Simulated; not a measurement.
# PdO2Ag2, PBE: a self-consistent calculation at fixed positions

Program: an electronic-structure code (development build), plane waves with its own PAW datasets. The cell is strained, with displaced atoms. It was generated, and needn't be a real material.

## Input

Lengths are in Å, energies in eV and positions fractional. Keys for the starting density, mixing and convergence are left out.

```yaml
crystal:
  lattice:
    - [0.000452, 3.030264, -0.002247]
    - [4.594712, 0.000684, 0.006753]
    - [2.290246, 1.519171, -4.994051]
  atoms:
    - { symbol: Pd, position: [0.035787, 0.984502, 0.040677] }
    - { symbol: O, position: [0.349561, 0.874491, 0.257586] }
    - { symbol: O, position: [0.659463, 0.139104, 0.719549] }
    - { symbol: Ag, position: [0.358914, 0.313678, 0.307379] }
    - { symbol: Ag, position: [0.62789, 0.662337, 0.707112] }
kpoints:
  mp_grid: { grid: [6, 4, 4], shift: [0.0, 0.0, 0.5] }
magnetization:
  spin_polarized: false
scf:
  occupations: { method: fermi_dirac }
  lower_state_search: "off"
hamiltonian:
  pseudopotentials: { kind: paw }
  xc: pbe
basis:
  ecutwfc: 420
```

## Result

- Free energy: -23283.0642 eV per cell, -4656.6128 eV per atom (its zero depends on the PAW datasets)
- Energy extrapolated to zero smearing: -23283.0504 eV per cell
- Valence electrons: 68
- k-points at the start of the run: 48
- Spin: not polarised

Electrons near each atom are the smooth valence density's integral over a sphere (radii in Å: Pd 1.40, O 0.95, Ag 1.40). The spheres may overlap, only waves up to 11 Å⁻¹ are summed, and the values aren't ionic charges.

| Atom | Electrons |
|---|---|
| Pd 1 | 18.08 |
| O 2 | 5.85 |
| O 3 | 5.53 |
| Ag 4 | 17.99 |
| Ag 5 | 17.94 |

Long-wave Fourier components of the smooth valence density, as its integral over the cell times exp(-iG·r), in electrons:

| h k l | d, Å | Re | Im |
|---|---|---|---|
| 0 0 1 | 4.996 | 3.35 | -3.39 |
| 0 1 0 | 4.179 | 7.02 | -0.01 |
| 0 1 1 | 4.170 | -0.78 | -2.62 |
| 1 0 1 | 2.901 | -8.90 | -5.44 |
| 1 0 0 | 2.899 | -10.1 | -3.08 |
| 0 1 -1 | 2.701 | 26.0 | 7.16 |
| 0 1 2 | 2.693 | 23.6 | -5.22 |
| 1 1 1 | 2.530 | 23.4 | -2.17 |
| 1 -1 0 | 2.529 | 23.0 | -3.98 |
| 0 0 2 | 2.498 | -16.3 | -4.32 |
| 0 2 1 | 2.297 | 34.8 | 1.39 |
| 1 -1 1 | 2.259 | -3.20 | -3.93 |
| 1 1 0 | 2.257 | 3.32 | -2.08 |
| 1 1 2 | 2.257 | 2.08 | -5.31 |

This state isn't known to be the ground state.
